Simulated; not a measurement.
# Ba2S4, Hartree-Fock: a self-consistent calculation at fixed positions

Program: an electronic-structure code (development build), plane waves with its own PAW datasets. The cell matches entry 2106695 of the Crystallography Open Database, at 0.991 times its volume per atom.

## Input

Lengths are in Å, energies in eV and positions fractional. Keys for the starting density, mixing and convergence are left out.

```yaml
crystal:
  lattice:
    - [0.0, 4.722171, 0.0]
    - [4.635924, -2.361086, 0.0]
    - [-0.375251, 2.361086, -7.889815]
  atoms:
    - { symbol: Ba, position: [0.1446, 0.75, 0.75] }
    - { symbol: Ba, position: [0.8554, 0.25, 0.25] }
    - { symbol: S, position: [0.5148, 0.3, 0.9794] }
    - { symbol: S, position: [0.1942, 0.2, 0.5206] }
    - { symbol: S, position: [0.4852, 0.7, 0.0206] }
    - { symbol: S, position: [0.8058, 0.8, 0.4794] }
kpoints:
  mp_grid: { grid: [3, 2, 1], shift: [0, 0, 0] }
magnetization:
  spin_polarized: false
scf:
  occupations: { method: fermi_dirac, width: 0.0332 }
hamiltonian:
  pseudopotentials: { kind: paw }
  xc: hf
basis:
  ecutwfc: 420
```

## Result

The hybrid ran on the mesh above. Its free energy and density were then corrected to a 5×4×3 mesh, by adding the change that a PBE run showed between the two meshes.

- Free energy: -15326.5383 eV per cell, -2554.4230 eV per atom (its zero depends on the PAW datasets)
- Valence electrons: 44
- k-points at the start of the run: 4
- Spin: not polarised

Electrons near each atom are the smooth valence density's integral over a sphere (radii in Å: Ba 1.40, S 1.32). The spheres may overlap, only waves up to 11 Å⁻¹ are summed, and the values aren't ionic charges.

| Atom | Electrons |
|---|---|
| Ba 1 | 7.31 |
| Ba 2 | 7.31 |
| S 3 | 5.47 |
| S 4 | 5.47 |
| S 5 | 5.47 |
| S 6 | 5.47 |

Long-wave Fourier components of the smooth valence density, as its integral over the cell times exp(-iG·r), in electrons:

| h k l | d, Å | Re | Im |
|---|---|---|---|
| 1 -1 1 | 4.087 | 1.39 | 0.00 |
| 1 0 0 | 4.087 | 1.39 | 0.00 |
| 0 1 -1 | 4.079 | 3.78 | 0.00 |
| 1 -1 0 | 4.043 | 1.14 | 0.00 |
| 1 0 1 | 4.043 | -1.15 | 0.00 |
| 0 0 2 | 3.945 | 4.43 | 0.00 |
| 0 1 1 | 3.913 | -12.7 | 0.00 |
| 1 -1 2 | 3.321 | 15.1 | 0.00 |
| 1 0 -1 | 3.321 | -15.1 | 0.00 |
| 1 -1 -1 | 3.251 | -10.1 | 0.00 |
| 1 0 2 | 3.251 | -10.1 | 0.00 |
| 1 -2 1 | 2.566 | -1.78 | 0.00 |
| 1 1 0 | 2.566 | 1.76 | 0.00 |
| 1 -1 3 | 2.551 | -4.13 | 0.00 |

This state isn't known to be the ground state.
